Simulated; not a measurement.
# Ba2O6MnTa, PBE: a self-consistent calculation at fixed positions

Program: an electronic-structure code (development build), plane waves with its own PAW datasets. The cell is a known structure type with other elements put in, at an estimated volume. It was generated, and needn't be a real material.

## Input

Lengths are in Å, energies in eV and positions fractional. Keys for the starting density, mixing and convergence are left out.

```yaml
crystal:
  lattice:
    - [0.0, 4.079663, 4.079663]
    - [4.079663, 0.0, 4.079663]
    - [4.079663, 4.079663, 0.0]
  atoms:
    - { symbol: Ba, position: [0.25, 0.25, 0.25] }
    - { symbol: Ba, position: [0.75, 0.75, 0.75] }
    - { symbol: O, position: [0.75, 0.25, 0.25] }
    - { symbol: O, position: [0.25, 0.75, 0.25] }
    - { symbol: O, position: [0.25, 0.75, 0.75] }
    - { symbol: O, position: [0.75, 0.25, 0.75] }
    - { symbol: O, position: [0.25, 0.25, 0.75] }
    - { symbol: O, position: [0.75, 0.75, 0.25] }
    - { symbol: Mn, position: [0.0, 0.0, 0.0] }
    - { symbol: Ta, position: [0.5, 0.5, 0.5] }
kpoints:
  mp_grid: { grid: [4, 4, 4], shift: [0.0, 0.0, 0.0] }
magnetization:
  spin_polarized: false
scf:
  occupations: { method: methfessel_paxton, width: 0.1869 }
  lower_state_search: "off"
hamiltonian:
  pseudopotentials: { kind: paw }
  xc: pbe
basis:
  ecutwfc: 420
```

## Result

- Free energy: -29145.3739 eV per cell, -2914.5374 eV per atom (its zero depends on the PAW datasets)
- Energy extrapolated to zero smearing: -29145.3646 eV per cell
- Valence electrons: 84
- k-points at the start of the run: 8
- Spin: not polarised

Electrons near each atom are the smooth valence density's integral over a sphere (radii in Å: Ba 1.40, O 0.95, Mn 1.40, Ta 1.40). The spheres may overlap, only waves up to 11 Å⁻¹ are summed, and the values aren't ionic charges.

| Atom | Electrons |
|---|---|
| Ba 1 | 7.41 |
| Ba 2 | 7.41 |
| O 3 | 5.68 |
| O 4 | 5.68 |
| O 5 | 5.68 |
| O 6 | 5.68 |
| O 7 | 5.68 |
| O 8 | 5.68 |
| Mn 9 | 14.83 |
| Ta 10 | 11.62 |

Long-wave Fourier components of the smooth valence density, as its integral over the cell times exp(-iG·r), in electrons:

| h k l | d, Å | Re | Im |
|---|---|---|---|
| 0 0 1 | 4.711 | 3.20 | 0.00 |
| 0 1 0 | 4.711 | 3.20 | 0.00 |
| 1 0 0 | 4.711 | 3.20 | 0.00 |
| 1 1 1 | 4.711 | 3.20 | 0.00 |
| 0 1 1 | 4.080 | 20.1 | 0.00 |
| 1 0 1 | 4.080 | 20.1 | 0.00 |
| 1 1 0 | 4.080 | 20.1 | 0.00 |
| 0 1 -1 | 2.885 | 13.7 | 0.00 |
| 1 0 -1 | 2.885 | 13.7 | 0.00 |
| 1 1 2 | 2.885 | 13.7 | 0.00 |
| 1 2 1 | 2.885 | 13.7 | 0.00 |
| 1 -1 0 | 2.885 | 13.7 | 0.00 |
| 2 1 1 | 2.885 | 13.7 | 0.00 |
| 0 1 2 | 2.460 | 4.02 | 0.00 |

This state isn't known to be the ground state.
